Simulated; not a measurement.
# Cl2H2Ca2, PBE: a self-consistent calculation at fixed positions

Program: an electronic-structure code (development build), plane waves with its own PAW datasets. The cell matches entry 1534948 of the Crystallography Open Database, at 0.995 times its volume per atom.

## Input

Lengths are in Å, energies in eV and positions fractional. Keys for the starting density, mixing and convergence are left out.

```yaml
crystal:
  lattice:
    - [3.838018, 0.0, 0.0]
    - [0.0, 3.838018, 0.0]
    - [0.0, 0.0, 6.82636]
  atoms:
    - { symbol: Cl, position: [0.25, 0.25, 0.6495] }
    - { symbol: Cl, position: [0.75, 0.75, 0.3505] }
    - { symbol: H, position: [0.75, 0.25, 0.0] }
    - { symbol: H, position: [0.25, 0.75, 0.0] }
    - { symbol: Ca, position: [0.25, 0.25, 0.1949] }
    - { symbol: Ca, position: [0.75, 0.75, 0.8051] }
kpoints:
  mp_grid: { grid: [5, 5, 3], shift: [0.5, 0.5, 0.0] }
magnetization:
  spin_polarized: false
scf:
  occupations: { method: fermi_dirac }
  lower_state_search: "off"
hamiltonian:
  pseudopotentials: { kind: paw }
  xc: pbe
basis:
  ecutwfc: 420
```

## Result

- Free energy: -5833.4930 eV per cell, -972.2488 eV per atom (its zero depends on the PAW datasets)
- Energy extrapolated to zero smearing: -5833.4930 eV per cell
- Valence electrons: 36
- k-points at the start of the run: 12
- Spin: not polarised

Electrons near each atom are the smooth valence density's integral over a sphere (radii in Å: Cl 1.28, H 0.66, Ca 1.40). The spheres may overlap, only waves up to 11 Å⁻¹ are summed, and the values aren't ionic charges.

| Atom | Electrons |
|---|---|
| Cl 1 | 6.26 |
| Cl 2 | 6.26 |
| H 3 | 0.67 |
| H 4 | 0.67 |
| Ca 5 | 8.41 |
| Ca 6 | 8.41 |

Long-wave Fourier components of the smooth valence density, as its integral over the cell times exp(-iG·r), in electrons:

| h k l | d, Å | Re | Im |
|---|---|---|---|
| 0 0 1 | 6.826 | 0.58 | 0.00 |
| 0 0 2 | 3.413 | -10.2 | 0.00 |
| 0 1 1 | 3.345 | -4.87 | 0.00 |
| 0 1 -1 | 3.345 | 4.87 | 0.00 |
| 1 0 1 | 3.345 | -4.87 | 0.00 |
| 1 0 -1 | 3.345 | 4.87 | 0.00 |
| 1 1 0 | 2.714 | -14.8 | 0.00 |
| 1 -1 0 | 2.714 | 14.8 | 0.00 |
| 0 1 2 | 2.550 | -11.3 | 0.00 |
| 0 1 -2 | 2.550 | 11.3 | 0.00 |
| 1 0 2 | 2.550 | -11.3 | 0.00 |
| 1 0 -2 | 2.550 | 11.3 | 0.00 |
| 1 1 1 | 2.522 | 1.24 | 0.00 |
| 1 1 -1 | 2.522 | 1.24 | 0.00 |

This state isn't known to be the ground state.
